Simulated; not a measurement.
# Cd2Mg2C4O12Ga, r2SCAN: a self-consistent calculation at fixed positions

Program: an electronic-structure code (development build), plane waves with its own PAW datasets. The cell is a crystal's, with a point defect. It was generated, and needn't be a real material.

## Input

Lengths are in Å, energies in eV and positions fractional. Keys for the starting density, mixing and convergence are left out.

```yaml
crystal:
  lattice:
    - [5.023572, 3.021828, -5.505069]
    - [-2.316574, 4.202288, 0.004054]
    - [2.468604, 1.493646, 5.456369]
  atoms:
    - { symbol: Cd, position: [0.002658, 0.004048, 0.995092] }
    - { symbol: Cd, position: [0.50312, 0.49348, 0.500829] }
    - { symbol: Mg, position: [0.006359, 0.508607, 0.510737] }
    - { symbol: Mg, position: [0.495914, 0.996471, 0.995126] }
    - { symbol: C, position: [0.265242, 0.486931, 0.989044] }
    - { symbol: C, position: [0.751088, 0.981643, 0.493215] }
    - { symbol: C, position: [0.252495, 0.009375, 0.512948] }
    - { symbol: C, position: [0.74029, 0.494199, 0.993847] }
    - { symbol: O, position: [0.457934, 0.219901, 0.296215] }
    - { symbol: O, position: [0.966807, 0.74841, 0.79538] }
    - { symbol: O, position: [0.232717, 0.986147, 0.068993] }
    - { symbol: O, position: [0.72796, 0.501645, 0.567132] }
    - { symbol: O, position: [0.467653, 0.782546, 0.304082] }
    - { symbol: O, position: [0.964005, 0.268713, 0.810096] }
    - { symbol: O, position: [0.044729, 0.277738, 0.212369] }
    - { symbol: O, position: [0.544112, 0.771347, 0.709981] }
    - { symbol: O, position: [0.264583, 0.502312, 0.420151] }
    - { symbol: O, position: [0.765215, 0.000758, 0.935491] }
    - { symbol: O, position: [0.038593, 0.730444, 0.200293] }
    - { symbol: O, position: [0.527722, 0.233474, 0.69633] }
    - { symbol: Ga, position: [0.184248, 0.149016, 0.753242] }
kpoints:
  mp_grid: { grid: [3, 4, 3], shift: [0.0, 0.0, 0.5] }
magnetization:
  spin_polarized: false
scf:
  occupations: { method: fermi_dirac }
  lower_state_search: "off"
hamiltonian:
  pseudopotentials: { kind: paw }
  xc: r2scan
total_charge: -1
basis:
  ecutwfc: 500
```

## Result

- Free energy: -31930.1181 eV per cell, -1520.4818 eV per atom (its zero depends on the PAW datasets)
- Energy extrapolated to zero smearing: -31929.9520 eV per cell
- Valence electrons: 162
- k-points at the start of the run: 19
- Spin: not polarised

Electrons near each atom are the smooth valence density's integral over a sphere (radii in Å: Cd 1.40, Mg 1.40, C 1.06, O 0.95, Ga 1.40). The spheres may overlap, only waves up to 11 Å⁻¹ are summed, and the values aren't ionic charges.

| Atom | Electrons |
|---|---|
| Cd 1 | 22.22 |
| Cd 2 | 21.84 |
| Mg 3 | 9.00 |
| Mg 4 | 9.02 |
| C 5 | 2.99 |
| C 6 | 2.79 |
| C 7 | 3.20 |
| C 8 | 2.79 |
| O 9 | 5.59 |
| O 10 | 5.73 |
| O 11 | 5.71 |
| O 12 | 5.66 |
| O 13 | 5.63 |
| O 14 | 5.92 |
| O 15 | 5.56 |
| O 16 | 5.58 |
| O 17 | 5.56 |
| O 18 | 5.58 |
| O 19 | 5.66 |
| O 20 | 5.76 |
| Ga 21 | 12.99 |

Long-wave Fourier components of the smooth valence density, as its integral over the cell times exp(-iG·r), in electrons:

| h k l | d, Å | Re | Im |
|---|---|---|---|
| 1 0 0 | 7.752 | 4.03 | -12.3 |
| 0 0 1 | 5.950 | 0.35 | 12.8 |
| 1 0 -1 | 5.472 | 40.4 | -5.60 |
| 0 1 0 | 4.795 | 7.57 | -8.80 |
| 1 0 1 | 4.212 | 21.5 | 4.06 |
| 1 1 0 | 4.140 | 6.64 | -8.59 |
| 1 -1 0 | 4.018 | 23.7 | -3.44 |
| 2 0 0 | 3.876 | 44.5 | -9.63 |
| 0 1 1 | 3.785 | 59.4 | 5.99 |
| 2 0 -1 | 3.731 | -7.44 | 6.20 |
| 0 1 -1 | 3.684 | 43.1 | -6.30 |
| 1 -1 -1 | 3.610 | -2.91 | -9.36 |
| 1 1 -1 | 3.603 | -7.28 | 2.20 |
| 1 1 1 | 3.225 | 9.53 | -5.37 |

This state isn't known to be the ground state.
